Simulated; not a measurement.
# Pa8, PBE: a self-consistent calculation at fixed positions

Program: an electronic-structure code (development build), plane waves with its own PAW datasets. The cell is strained, with displaced atoms. It was generated, and needn't be a real material.

## Input

Lengths are in Å, energies in eV and positions fractional. Keys for the starting density, mixing and convergence are left out.

```yaml
crystal:
  lattice:
    - [1.998751, 2.073866, 4.946983]
    - [5.974615, -1.96978, 1.615616]
    - [3.974056, 3.935944, -3.202754]
  atoms:
    - { symbol: Pa, position: [0.007648, 0.997678, 0.999864] }
    - { symbol: Pa, position: [0.001222, 0.991671, 0.500375] }
    - { symbol: Pa, position: [0.995467, 0.507199, 0.247148] }
    - { symbol: Pa, position: [0.995791, 0.501034, 0.746377] }
    - { symbol: Pa, position: [0.502602, 0.4968, 0.005782] }
    - { symbol: Pa, position: [0.5032, 0.501698, 0.510555] }
    - { symbol: Pa, position: [0.504142, 0.011435, 0.250005] }
    - { symbol: Pa, position: [0.496746, 0.006739, 0.741581] }
kpoints:
  mp_grid: { grid: [4, 3, 3], shift: [0.0, 0.5, 0.0] }
magnetization:
  spin_polarized: false
scf:
  occupations: { method: methfessel_paxton, width: 0.0107 }
  lower_state_search: "off"
hamiltonian:
  pseudopotentials: { kind: paw }
  xc: pbe
basis:
  ecutwfc: 420
```

## Result

- Free energy: -109182.4377 eV per cell, -13647.8047 eV per atom (its zero depends on the PAW datasets)
- Energy extrapolated to zero smearing: -109182.4377 eV per cell
- Valence electrons: 104
- k-points at the start of the run: 19
- Spin: not polarised

Electrons near each atom are the smooth valence density's integral over a sphere (radii in Å: Pa 1.40). The spheres may overlap, only waves up to 11 Å⁻¹ are summed, and the values aren't ionic charges.

| Atom | Electrons |
|---|---|
| Pa 1 | 9.94 |
| Pa 2 | 9.95 |
| Pa 3 | 9.93 |
| Pa 4 | 9.96 |
| Pa 5 | 9.95 |
| Pa 6 | 9.94 |
| Pa 7 | 9.95 |
| Pa 8 | 9.94 |

Long-wave Fourier components of the smooth valence density, as its integral over the cell times exp(-iG·r), in electrons:

| h k l | d, Å | Re | Im |
|---|---|---|---|
| 0 0 1 | 6.183 | -0.57 | 0.33 |
| 0 1 0 | 5.636 | -0.04 | -0.05 |
| 1 0 0 | 5.142 | -0.01 | 0.37 |
| 1 1 0 | 5.065 | 0.03 | 0.91 |
| 0 1 1 | 4.913 | -0.36 | -0.83 |
| 1 1 1 | 4.213 | 1.36 | -0.11 |
| 1 0 -1 | 4.205 | -0.02 | -0.15 |
| 1 0 1 | 3.743 | 0.62 | -0.46 |
| 0 1 -1 | 3.680 | -0.37 | -0.25 |
| 1 1 -1 | 3.678 | -0.36 | -0.48 |
| 1 -1 0 | 3.168 | 0.01 | -1.99 |
| 1 -1 -1 | 3.129 | 0.42 | -0.31 |
| 1 2 0 | 3.115 | 0.05 | 1.40 |
| 0 1 2 | 3.105 | 0.07 | 1.48 |

This state isn't known to be the ground state.
